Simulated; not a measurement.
# Pt2F8, PBE: a self-consistent calculation at fixed positions

Program: an electronic-structure code (development build), plane waves with its own PAW datasets. The cell matches entry 4030430 of the Crystallography Open Database, at 1.039 times its volume per atom.

## Input

Lengths are in Å, energies in eV and positions fractional. Keys for the starting density, mixing and convergence are left out.

```yaml
crystal:
  lattice:
    - [0.0, 4.70187096, 2.89283573]
    - [4.8568443, 0.0, 2.89283573]
    - [4.8568443, 4.70187096, 0.0]
  atoms:
    - { symbol: Pt, position: [0.0, 0.0, 0.0] }
    - { symbol: Pt, position: [0.25, 0.25, 0.25] }
    - { symbol: F, position: [0.9605, 0.0055, 0.3127] }
    - { symbol: F, position: [0.0055, 0.9605, 0.7213] }
    - { symbol: F, position: [0.5287, 0.9373, 0.2445] }
    - { symbol: F, position: [0.9373, 0.5287, 0.2895] }
    - { symbol: F, position: [0.4441, 0.4919, 0.8341] }
    - { symbol: F, position: [0.4919, 0.4441, 0.2299] }
    - { symbol: F, position: [0.0201, 0.4159, 0.7581] }
    - { symbol: F, position: [0.4159, 0.0201, 0.8059] }
kpoints:
  mp_grid: { grid: [4, 4, 4], shift: [0.5, 0.0, 0.5] }
magnetization:
  spin_polarized: false
scf:
  occupations: { method: fermi_dirac, width: 0.1193 }
hamiltonian:
  pseudopotentials: { kind: paw }
  xc: pbe
basis:
  ecutwfc: 420
```

## Result

- Free energy: -31503.0652 eV per cell, -3150.3065 eV per atom (its zero depends on the PAW datasets)
- Energy extrapolated to zero smearing: -31503.0604 eV per cell
- Valence electrons: 92
- k-points at the start of the run: 15
- Spin: not polarised

Electrons near each atom are the smooth valence density's integral over a sphere (radii in Å: Pt 1.40, F 0.96). The spheres may overlap, only waves up to 11 Å⁻¹ are summed, and the values aren't ionic charges.

| Atom | Electrons |
|---|---|
| Pt 1 | 17.46 |
| Pt 2 | 17.46 |
| F 3 | 6.67 |
| F 4 | 6.67 |
| F 5 | 6.67 |
| F 6 | 6.67 |
| F 7 | 6.70 |
| F 8 | 6.70 |
| F 9 | 6.70 |
| F 10 | 6.70 |

Long-wave Fourier components of the smooth valence density, as its integral over the cell times exp(-iG·r), in electrons:

| h k l | d, Å | Re | Im |
|---|---|---|---|
| 0 0 1 | 4.395 | 15.2 | -14.0 |
| 0 1 0 | 4.395 | 14.0 | -15.2 |
| 1 0 0 | 4.395 | 14.0 | -15.2 |
| 1 1 1 | 4.395 | 15.2 | 14.0 |
| 1 1 2 | 3.378 | 26.4 | 0.00 |
| 1 -1 0 | 3.378 | 26.4 | 0.00 |
| 0 1 2 | 2.706 | 9.51 | 9.41 |
| 0 2 1 | 2.706 | 9.41 | 9.51 |
| 1 2 2 | 2.706 | 9.51 | -9.41 |
| 1 -1 -1 | 2.706 | 9.41 | 9.51 |
| 1 0 2 | 2.651 | 9.02 | 8.84 |
| 1 -1 1 | 2.651 | 8.84 | -9.02 |
| 2 0 1 | 2.651 | 8.84 | 9.02 |
| 2 1 2 | 2.651 | 9.02 | -8.84 |

This state isn't known to be the ground state.
